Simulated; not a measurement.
# Ga2As2, PBE: a self-consistent calculation at fixed positions

Program: an electronic-structure code (development build), plane waves with its own PAW datasets. The cell is strained, with displaced atoms. It was generated, and needn't be a real material.

## Input

Lengths are in Å, energies in eV and positions fractional. Keys for the starting density, mixing and convergence are left out.

```yaml
crystal:
  lattice:
    - [-2.661946, 5.603394, 2.800443]
    - [2.775414, 0.043217, 2.827478]
    - [2.791318, 2.852726, 0.027313]
  atoms:
    - { symbol: Ga, position: [0.999356, 0.046885, 0.968583] }
    - { symbol: Ga, position: [0.484288, 0.500421, 0.997576] }
    - { symbol: As, position: [0.130953, 0.366055, 0.240613] }
    - { symbol: As, position: [0.639401, 0.899279, 0.217946] }
kpoints:
  mp_grid: { grid: [3, 5, 6], shift: [0.5, 0.5, 0.5] }
magnetization:
  spin_polarized: false
scf:
  occupations: { method: fermi_dirac }
  lower_state_search: "off"
hamiltonian:
  pseudopotentials: { kind: paw }
  xc: pbe
basis:
  ecutwfc: 420
```

## Result

- Free energy: -17279.1822 eV per cell, -4319.7956 eV per atom (its zero depends on the PAW datasets)
- Energy extrapolated to zero smearing: -17279.1820 eV per cell
- Valence electrons: 56
- k-points at the start of the run: 45
- Spin: not polarised

Electrons near each atom are the smooth valence density's integral over a sphere (radii in Å: Ga 1.40, As 1.40). The spheres may overlap, only waves up to 11 Å⁻¹ are summed, and the values aren't ionic charges.

| Atom | Electrons |
|---|---|
| Ga 1 | 12.29 |
| Ga 2 | 12.24 |
| As 3 | 14.36 |
| As 4 | 14.27 |

Long-wave Fourier components of the smooth valence density, as its integral over the cell times exp(-iG·r), in electrons:

| h k l | d, Å | Re | Im |
|---|---|---|---|
| 1 0 0 | 6.371 | 0.57 | -0.61 |
| 1 0 1 | 3.404 | -0.88 | 1.46 |
| 0 1 0 | 3.381 | 1.12 | -4.42 |
| 0 1 1 | 3.372 | -0.53 | -1.59 |
| 1 1 1 | 3.274 | 18.5 | 21.5 |
| 0 0 1 | 3.231 | 21.4 | -19.0 |
| 1 -1 0 | 3.207 | 18.6 | 24.7 |
| 2 0 0 | 3.185 | 15.9 | -18.9 |
| 2 0 1 | 2.816 | -2.19 | 3.59 |
| 1 1 0 | 2.807 | -1.91 | 0.48 |
| 1 -1 -1 | 2.754 | -1.58 | 4.37 |
| 2 1 1 | 2.600 | -0.87 | -1.31 |
| 1 0 -1 | 2.544 | -1.06 | -0.81 |
| 2 -1 0 | 2.529 | 0.40 | 0.13 |

This state isn't known to be the ground state.
